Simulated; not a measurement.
# Tl4Hf2S6, r2SCAN: a self-consistent calculation at fixed positions

Program: an electronic-structure code (development build), plane waves with its own PAW datasets. The cell is a known structure type with other elements put in, then strained and with its atoms displaced. It was generated, and needn't be a real material.

## Input

Lengths are in Å, energies in eV and positions fractional. Keys for the starting density, mixing and convergence are left out.

```yaml
crystal:
  lattice:
    - [7.892565, -0.000459, -0.026099]
    - [-0.000219, 3.707861, 7.9e-05]
    - [-1.364127, 0.000291, 10.210552]
  atoms:
    - { symbol: Tl, position: [0.067258, 0.281108, 0.660383] }
    - { symbol: Tl, position: [0.948278, 0.750077, 0.347471] }
    - { symbol: Tl, position: [0.746498, 0.234725, 0.003968] }
    - { symbol: Tl, position: [0.256571, 0.765054, 0.99259] }
    - { symbol: Hf, position: [0.407026, 0.267602, 0.323252] }
    - { symbol: Hf, position: [0.571804, 0.763767, 0.669769] }
    - { symbol: S, position: [0.136672, 0.276043, 0.196247] }
    - { symbol: S, position: [0.873889, 0.761695, 0.821614] }
    - { symbol: S, position: [0.461527, 0.258184, 0.795764] }
    - { symbol: S, position: [0.546314, 0.753999, 0.216735] }
    - { symbol: S, position: [0.670757, 0.273934, 0.513031] }
    - { symbol: S, position: [0.30037, 0.761158, 0.478467] }
kpoints:
  mp_grid: { grid: [3, 5, 2], shift: [0.0, 0.5, 0.5] }
magnetization:
  spin_polarized: false
scf:
  occupations: { method: fermi_dirac, width: 0.0375 }
  lower_state_search: "off"
hamiltonian:
  pseudopotentials: { kind: paw }
  xc: r2scan
basis:
  ecutwfc: 500
```

## Result

- Free energy: -82748.9471 eV per cell, -6895.7456 eV per atom (its zero depends on the PAW datasets)
- Energy extrapolated to zero smearing: -82748.9471 eV per cell
- Valence electrons: 140
- k-points at the start of the run: 15
- Spin: not polarised

Electrons near each atom are the smooth valence density's integral over a sphere (radii in Å: Tl 1.40, Hf 1.40, S 1.32). The spheres may overlap, only waves up to 11 Å⁻¹ are summed, and the values aren't ionic charges.

| Atom | Electrons |
|---|---|
| Tl 1 | 11.17 |
| Tl 2 | 11.19 |
| Tl 3 | 11.21 |
| Tl 4 | 11.18 |
| Hf 5 | 24.00 |
| Hf 6 | 23.81 |
| S 7 | 5.43 |
| S 8 | 5.30 |
| S 9 | 5.47 |
| S 10 | 5.45 |
| S 11 | 5.42 |
| S 12 | 5.43 |

Long-wave Fourier components of the smooth valence density, as its integral over the cell times exp(-iG·r), in electrons:

| h k l | d, Å | Re | Im |
|---|---|---|---|
| 0 0 1 | 10.206 | -16.3 | -0.59 |
| 1 0 0 | 7.820 | -28.2 | -4.15 |
| 1 0 -1 | 6.659 | 29.4 | 2.67 |
| 1 0 1 | 5.837 | -7.12 | 0.99 |
| 0 0 2 | 5.103 | -18.2 | 1.58 |
| 1 0 -2 | 4.566 | 2.93 | 0.34 |
| 1 0 2 | 4.030 | 23.0 | 5.42 |
| 2 0 0 | 3.910 | 16.1 | 0.63 |
| 2 0 -1 | 3.829 | -56.7 | -2.11 |
| 0 1 0 | 3.708 | -1.21 | 0.23 |
| 2 0 1 | 3.496 | 2.92 | 4.92 |
| 0 1 1 | 3.485 | -17.0 | 1.38 |
| 0 1 -1 | 3.485 | 22.2 | -3.47 |
| 0 0 3 | 3.402 | 51.3 | 2.84 |

This state isn't known to be the ground state.
